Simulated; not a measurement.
# VPt3, PBE: a self-consistent calculation at fixed positions

Program: an electronic-structure code (development build), plane waves with its own PAW datasets. The cell is strained, with displaced atoms. It was generated, and needn't be a real material.

## Input

Lengths are in Å, energies in eV and positions fractional. Keys for the starting density, mixing and convergence are left out.

```yaml
crystal:
  lattice:
    - [0.035135, 3.803491, -0.042533]
    - [3.885756, 0.035135, -0.058617]
    - [2.019837, 1.962408, -3.935939]
  atoms:
    - { symbol: V, position: [0.99884, 0.990655, 0.017349] }
    - { symbol: Pt, position: [0.49662, 0.511944, 0.001981] }
    - { symbol: Pt, position: [0.756014, 0.260132, 0.495888] }
    - { symbol: Pt, position: [0.235808, 0.748589, 0.506786] }
kpoints:
  mp_grid: { grid: [5, 5, 5], shift: [0.5, 0.0, 0.5] }
magnetization:
  spin_polarized: false
scf:
  occupations: { method: fermi_dirac }
  lower_state_search: "off"
hamiltonian:
  pseudopotentials: { kind: paw }
  xc: pbe
basis:
  ecutwfc: 420
```

## Result

- Free energy: -40483.1422 eV per cell, -10120.7856 eV per atom (its zero depends on the PAW datasets)
- Energy extrapolated to zero smearing: -40483.0792 eV per cell
- Valence electrons: 67
- k-points at the start of the run: 63
- Spin: not polarised

Electrons near each atom are the smooth valence density's integral over a sphere (radii in Å: V 1.40, Pt 1.40). The spheres may overlap, only waves up to 11 Å⁻¹ are summed, and the values aren't ionic charges.

| Atom | Electrons |
|---|---|
| V 1 | 12.33 |
| Pt 2 | 17.26 |
| Pt 3 | 17.25 |
| Pt 4 | 17.24 |

Long-wave Fourier components of the smooth valence density, as its integral over the cell times exp(-iG·r), in electrons:

| h k l | d, Å | Re | Im |
|---|---|---|---|
| 0 0 1 | 3.883 | -3.44 | -1.01 |
| 0 1 1 | 3.516 | -3.03 | 0.62 |
| 1 0 1 | 3.445 | -3.81 | -1.05 |
| 0 1 0 | 3.433 | -3.91 | 1.48 |
| 1 0 0 | 3.386 | -1.47 | -0.16 |
| 1 1 1 | 2.741 | -2.15 | -0.79 |
| 1 -1 0 | 2.693 | -2.12 | -0.50 |
| 1 1 2 | 2.280 | 29.9 | -1.89 |
| 1 -1 -1 | 2.219 | 28.8 | 2.10 |
| 1 -1 1 | 2.208 | 28.5 | 0.29 |
| 1 1 0 | 2.202 | 28.4 | -0.01 |
| 0 1 2 | 2.185 | -0.71 | -0.27 |
| 1 0 2 | 2.162 | -1.31 | -1.28 |
| 0 1 -1 | 2.125 | -0.12 | 1.45 |

This state isn't known to be the ground state.
